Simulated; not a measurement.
# Si4Eu4Rh4, PBE: a self-consistent calculation at fixed positions

Program: an electronic-structure code (development build), plane waves with its own PAW datasets. The cell is a known structure type with other elements put in, then strained and with its atoms displaced. It was generated, and needn't be a real material.

## Input

Lengths are in Å, energies in eV and positions fractional. Keys for the starting density, mixing and convergence are left out.

```yaml
crystal:
  lattice:
    - [6.97739, 0.000715, 0.062047]
    - [0.000444, 4.22184, 0.017446]
    - [0.069078, 0.03129, 7.726477]
  atoms:
    - { symbol: Si, position: [0.200608, 0.251621, 0.115251] }
    - { symbol: Si, position: [0.2972, 0.747178, 0.610353] }
    - { symbol: Si, position: [0.704129, 0.274537, 0.377001] }
    - { symbol: Si, position: [0.795589, 0.749135, 0.893999] }
    - { symbol: Eu, position: [0.985097, 0.237993, 0.694909] }
    - { symbol: Eu, position: [0.50615, 0.754453, 0.196749] }
    - { symbol: Eu, position: [0.493023, 0.244175, 0.827257] }
    - { symbol: Eu, position: [0.007832, 0.737786, 0.31498] }
    - { symbol: Rh, position: [0.329718, 0.271235, 0.435236] }
    - { symbol: Rh, position: [0.166007, 0.770118, 0.941276] }
    - { symbol: Rh, position: [0.834774, 0.269623, 0.057617] }
    - { symbol: Rh, position: [0.651985, 0.736445, 0.558572] }
kpoints:
  mp_grid: { grid: [3, 4, 3], shift: [0.0, 0.5, 0.5] }
magnetization:
  spin_polarized: false
scf:
  occupations: { method: fermi_dirac }
  lower_state_search: "off"
hamiltonian:
  pseudopotentials: { kind: paw }
  xc: pbe
basis:
  ecutwfc: 420
```

## Result

- Free energy: -63205.0326 eV per cell, -5267.0861 eV per atom (its zero depends on the PAW datasets)
- Energy extrapolated to zero smearing: -63203.4504 eV per cell
- Valence electrons: 152
- k-points at the start of the run: 18
- Spin: not polarised

Electrons near each atom are the smooth valence density's integral over a sphere (radii in Å: Si 1.40, Eu 1.40, Rh 1.40). The spheres may overlap, only waves up to 11 Å⁻¹ are summed, and the values aren't ionic charges.

| Atom | Electrons |
|---|---|
| Si 1 | 3.50 |
| Si 2 | 3.48 |
| Si 3 | 3.48 |
| Si 4 | 3.52 |
| Eu 5 | 14.83 |
| Eu 6 | 14.87 |
| Eu 7 | 14.82 |
| Eu 8 | 14.85 |
| Rh 9 | 16.30 |
| Rh 10 | 16.30 |
| Rh 11 | 16.36 |
| Rh 12 | 16.29 |

Long-wave Fourier components of the smooth valence density, as its integral over the cell times exp(-iG·r), in electrons:

| h k l | d, Å | Re | Im |
|---|---|---|---|
| 0 0 1 | 7.725 | 1.33 | -1.39 |
| 1 0 0 | 6.977 | -0.75 | -0.37 |
| 1 0 1 | 5.224 | 8.34 | 1.42 |
| 1 0 -1 | 5.132 | 10.3 | -0.22 |
| 0 1 0 | 4.222 | -2.53 | 0.11 |
| 0 0 2 | 3.863 | 5.49 | 4.33 |
| 0 1 1 | 3.717 | 22.2 | 0.73 |
| 0 1 -1 | 3.692 | -15.9 | -5.81 |
| 1 1 0 | 3.612 | 1.75 | -3.51 |
| 1 -1 0 | 3.612 | -0.27 | -0.86 |
| 2 0 0 | 3.488 | 15.7 | -0.15 |
| 1 0 2 | 3.405 | 22.5 | -1.18 |
| 1 0 -2 | 3.354 | -24.6 | 0.31 |
| 1 1 1 | 3.293 | 31.5 | 2.10 |

This state isn't known to be the ground state.
